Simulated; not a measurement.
# V4B4, a composed functional: a self-consistent calculation at fixed positions

Program: an electronic-structure code (development build), plane waves with its own PAW datasets. The cell is strained, with displaced atoms. It was generated, and needn't be a real material.

## Input

Lengths are in Å, energies in eV and positions fractional. Keys for the starting density, mixing and convergence are left out.

```yaml
crystal:
  lattice:
    - [3.124226, 0.00847, -0.012382]
    - [1.563004, -4.045672, -3.057561]
    - [-1.538954, 4.021366, -3.012277]
  atoms:
    - { symbol: V, position: [0.147137, 0.725789, 0.02146] }
    - { symbol: V, position: [0.141148, 0.242443, 0.520358] }
    - { symbol: V, position: [0.843052, 0.783114, 0.481618] }
    - { symbol: V, position: [0.867106, 0.267176, 0.982826] }
    - { symbol: B, position: [0.433322, 0.434685, 0.312763] }
    - { symbol: B, position: [0.436417, 0.928086, 0.816434] }
    - { symbol: B, position: [0.575048, 0.050773, 0.181446] }
    - { symbol: B, position: [0.561677, 0.567654, 0.702917] }
kpoints:
  mp_grid: { grid: [6, 4, 4], shift: [0.5, 0.0, 0.0] }
magnetization:
  spin_polarized: false
scf:
  occupations: { method: fermi_dirac }
  lower_state_search: "off"
hamiltonian:
  pseudopotentials: { kind: paw }
  xc: { exchange: { slater: 0.88, b88: 0.12 }, correlation: pbe }
basis:
  ecutwfc: 420
```

## Result

- Free energy: -11981.3720 eV per cell, -1497.6715 eV per atom (its zero depends on the PAW datasets)
- Energy extrapolated to zero smearing: -11981.3245 eV per cell
- Valence electrons: 64
- k-points at the start of the run: 48
- Spin: not polarised

Electrons near each atom are the smooth valence density's integral over a sphere (radii in Å: V 1.40, B 1.15). The spheres may overlap, only waves up to 11 Å⁻¹ are summed, and the values aren't ionic charges.

| Atom | Electrons |
|---|---|
| V 1 | 12.76 |
| V 2 | 12.66 |
| V 3 | 12.62 |
| V 4 | 12.67 |
| B 5 | 3.15 |
| B 6 | 3.29 |
| B 7 | 3.24 |
| B 8 | 3.24 |

Long-wave Fourier components of the smooth valence density, as the integral over the cell of the density times exp(-iG·r), in electrons:

| h k l | d, Å | Re | Im |
|---|---|---|---|
| 0 1 0 | 4.871 | -0.01 | 0.03 |
| 0 0 1 | 4.833 | 0.34 | -0.07 |
| 0 1 -1 | 4.038 | -4.38 | 0.48 |
| 0 1 1 | 3.035 | -0.36 | 0.04 |
| 1 0 0 | 2.919 | 15.3 | 0.05 |
| 1 1 -1 | 2.908 | 15.0 | -0.55 |
| 1 1 0 | 2.787 | -0.67 | 0.06 |
| 1 0 -1 | 2.769 | 0.44 | -0.76 |
| 0 2 -1 | 2.468 | -0.11 | -2.61 |
| 0 1 -2 | 2.453 | 0.21 | -0.57 |
| 0 2 0 | 2.435 | -24.1 | 1.75 |
| 0 0 2 | 2.417 | 24.1 | -0.40 |
| 1 0 1 | 2.295 | 0.56 | -0.72 |
| 1 -1 0 | 2.293 | 0.28 | 2.45 |

This state isn't known to be the ground state.
